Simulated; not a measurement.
# Nb2Sn6, a composed functional: a self-consistent calculation at fixed positions

Program: an electronic-structure code (development build), plane waves with its own PAW datasets. The cell is a known structure type with other elements put in, at an estimated volume. It was generated, and needn't be a real material.

## Input

Lengths are in Å, energies in eV and positions fractional. Keys for the starting density, mixing and convergence are left out.

```yaml
crystal:
  lattice:
    - [6.258925, 0.0, 0.0]
    - [0.0, 5.205564, 0.0]
    - [0.0, 0.0, 5.560767]
  atoms:
    - { symbol: Nb, position: [0.0, 0.0, 0.667] }
    - { symbol: Nb, position: [0.5, 0.5, 0.333] }
    - { symbol: Sn, position: [0.0, 0.5, 0.333] }
    - { symbol: Sn, position: [0.5, 0.0, 0.667] }
    - { symbol: Sn, position: [0.25, 0.0, 0.167] }
    - { symbol: Sn, position: [0.75, 0.0, 0.167] }
    - { symbol: Sn, position: [0.75, 0.5, 0.833] }
    - { symbol: Sn, position: [0.25, 0.5, 0.833] }
kpoints:
  mp_grid: { grid: [2, 2, 2], shift: [0, 0, 0] }
magnetization:
  spin_polarized: false
scf:
  occupations: { method: fermi_dirac, width: 0.0126 }
hamiltonian:
  pseudopotentials: { kind: paw }
  xc: { exchange: pbesol, correlation: pbesol, exx: { coeff: 0.158 } }
basis:
  ecutwfc: 420
```

## Result

The hybrid ran on the mesh above. Its free energy and density were then corrected to a 3×4×3 mesh, by adding the change that a PBEsol run showed between the two meshes.

- Free energy: -44802.3364 eV per cell, -5600.2921 eV per atom (its zero depends on the PAW datasets)
- Valence electrons: 110
- k-points at the start of the run: 8
- Spin: not polarised

Electrons near each atom are the smooth valence density's integral over a sphere (radii in Å: Nb 1.40, Sn 1.40). The spheres may overlap, only waves up to 11 Å⁻¹ are summed, and the values aren't ionic charges.

| Atom | Electrons |
|---|---|
| Nb 1 | 11.10 |
| Nb 2 | 11.10 |
| Sn 3 | 12.27 |
| Sn 4 | 12.27 |
| Sn 5 | 12.26 |
| Sn 6 | 12.26 |
| Sn 7 | 12.26 |
| Sn 8 | 12.26 |

Long-wave Fourier components of the smooth valence density, as its integral over the cell times exp(-iG·r), in electrons:

| h k l | d, Å | Re | Im |
|---|---|---|---|
| 0 0 1 | 5.561 | 1.18 | 0.00 |
| 1 0 1 | 4.157 | 0.00 | -2.05 |
| 1 0 -1 | 4.157 | 0.00 | 2.05 |
| 1 1 0 | 4.002 | -2.51 | 0.00 |
| 1 -1 0 | 4.002 | -2.51 | 0.00 |
| 0 1 1 | 3.800 | 0.00 | -2.21 |
| 0 1 -1 | 3.800 | 0.00 | 2.21 |
| 1 1 1 | 3.248 | 1.44 | 0.00 |
| 1 1 -1 | 3.248 | 1.44 | 0.00 |
| 1 -1 1 | 3.248 | 1.44 | 0.00 |
| 1 -1 -1 | 3.248 | 1.44 | 0.00 |
| 2 0 0 | 3.130 | -2.79 | 0.00 |
| 0 0 2 | 2.780 | -29.2 | 0.00 |
| 2 0 1 | 2.727 | -28.2 | 0.00 |

This state isn't known to be the ground state.
